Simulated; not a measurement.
# ZnBa2, PBE0: a self-consistent calculation at fixed positions

Program: an electronic-structure code (development build), plane waves with its own PAW datasets. The cell is a known structure type with other elements put in, at an estimated volume. It was generated, and needn't be a real material.

## Input

Lengths are in Å, energies in eV and positions fractional. Keys for the starting density, mixing and convergence are left out.

```yaml
crystal:
  lattice:
    - [0.0, 4.183489, 0.0]
    - [4.183489, 0.0, 0.0]
    - [2.091745, 2.091745, -7.442537]
  atoms:
    - { symbol: Zn, position: [0.0, 0.0, 0.0] }
    - { symbol: Ba, position: [0.37, 0.37, 0.26] }
    - { symbol: Ba, position: [0.63, 0.63, 0.74] }
kpoints:
  mp_grid: { grid: [3, 3, 2], shift: [0, 0, 0] }
magnetization:
  spin_polarized: false
scf:
  occupations: { method: fermi_dirac }
hamiltonian:
  pseudopotentials: { kind: paw }
  xc: pbe0
basis:
  ecutwfc: 420
```

## Result

The hybrid ran on the mesh above. Its free energy and density were then corrected to a 5×5×3 mesh, by adding the change that a PBE run showed between the two meshes.

- Free energy: -15225.8260 eV per cell, -5075.2753 eV per atom (its zero depends on the PAW datasets)
- Valence electrons: 32
- k-points at the start of the run: 8
- Spin: not polarised

Electrons near each atom are the smooth valence density's integral over a sphere (radii in Å: Zn 1.40, Ba 1.40). The spheres may overlap, only waves up to 11 Å⁻¹ are summed, and the values aren't ionic charges.

| Atom | Electrons |
|---|---|
| Zn 1 | 11.01 |
| Ba 2 | 7.32 |
| Ba 3 | 7.32 |

Long-wave Fourier components of the smooth valence density, as its integral over the cell times exp(-iG·r), in electrons:

| h k l | d, Å | Re | Im |
|---|---|---|---|
| 0 0 1 | 7.442 | 10.3 | 0.00 |
| 0 1 0 | 4.027 | 2.65 | 0.00 |
| 0 1 1 | 4.027 | 2.69 | 0.00 |
| 1 0 0 | 4.027 | 2.65 | 0.00 |
| 1 0 1 | 4.027 | 2.69 | 0.00 |
| 0 0 2 | 3.721 | 0.15 | 0.00 |
| 0 1 2 | 3.198 | 14.5 | 0.00 |
| 0 1 -1 | 3.198 | 14.5 | 0.00 |
| 1 0 2 | 3.198 | 14.5 | 0.00 |
| 1 0 -1 | 3.198 | 14.5 | 0.00 |
| 1 1 1 | 2.958 | 15.1 | 0.00 |
| 1 -1 0 | 2.958 | 15.0 | 0.00 |
| 1 1 0 | 2.749 | 7.45 | 0.00 |
| 1 1 2 | 2.749 | 7.57 | 0.00 |

This state isn't known to be the ground state.
